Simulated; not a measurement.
# NiLiSn2, a composed functional +U: a self-consistent calculation at fixed positions

Program: an electronic-structure code (development build), plane waves with its own PAW datasets. The cell is a known structure type with other elements put in, at an estimated volume. It was generated, and needn't be a real material.

## Input

Lengths are in Å, energies in eV and positions fractional. Keys for the starting density, mixing and convergence are left out.

```yaml
crystal:
  lattice:
    - [3.71479, 0.0, 0.0]
    - [-1.857395, 3.217107, 0.0]
    - [-1.857395, 1.072369, 5.863305]
  atoms:
    - { symbol: Ni, position: [0.0, 0.0, 0.0] }
    - { symbol: Li, position: [0.5, 0.5, 0.5] }
    - { symbol: Sn, position: [0.25, 0.75, 0.75] }
    - { symbol: Sn, position: [0.75, 0.25, 0.25] }
kpoints:
  mp_grid: { grid: [6, 6, 3], shift: [0.0, 0.0, 0.0] }
magnetization:
  spin_polarized: false
scf:
  occupations: { method: fermi_dirac }
  lower_state_search: "off"
hamiltonian:
  pseudopotentials: { kind: paw }
  xc: { exchange: r2scan, correlation: pbesol }
  hubbard:
    projectors: all-electron-ortho-atomic
    sites: [{ species: Ni, l: d, u_eff: 1.87 }]
basis:
  ecutwfc: 500
```

## Result

- Free energy: -18149.2507 eV per cell, -4537.3127 eV per atom (its zero depends on the PAW datasets)
- Energy extrapolated to zero smearing: -18149.2179 eV per cell
- Valence electrons: 49
- k-points at the start of the run: 34
- Spin: not polarised

Electrons near each atom are the smooth valence density's integral over a sphere (radii in Å: Ni 1.38, Li 1.40, Sn 1.40). The spheres may overlap, only waves up to 11 Å⁻¹ are summed, and the values aren't ionic charges.

| Atom | Electrons |
|---|---|
| Ni 1 | 17.82 |
| Li 2 | 3.15 |
| Sn 3 | 12.36 |
| Sn 4 | 12.36 |

Eigenvalues of the Hubbard occupation matrices (for one spin):

- Ni 1 3d: 0.82 0.82 0.95 0.95 0.95

Long-wave Fourier components of the smooth valence density, as its integral over the cell times exp(-iG·r), in electrons:

| h k l | d, Å | Re | Im |
|---|---|---|---|
| 0 0 1 | 5.863 | 14.1 | 0.00 |
| 0 1 0 | 3.165 | 12.2 | 0.00 |
| 1 0 0 | 3.165 | 12.2 | 0.00 |
| 1 -1 -1 | 3.165 | 12.2 | 0.00 |
| 0 1 1 | 3.021 | -0.79 | 0.00 |
| 1 0 -1 | 3.021 | -0.79 | 0.00 |
| 1 -1 0 | 3.021 | -0.81 | 0.00 |
| 0 0 2 | 2.932 | -0.58 | 0.00 |
| 0 1 -1 | 2.596 | 28.5 | 0.00 |
| 1 0 1 | 2.596 | 28.5 | 0.00 |
| 1 -1 -2 | 2.596 | 28.5 | 0.00 |
| 0 1 2 | 2.374 | 10.4 | 0.00 |
| 1 0 -2 | 2.374 | 10.4 | 0.00 |
| 1 -1 1 | 2.374 | 10.4 | 0.00 |

This state isn't known to be the ground state.
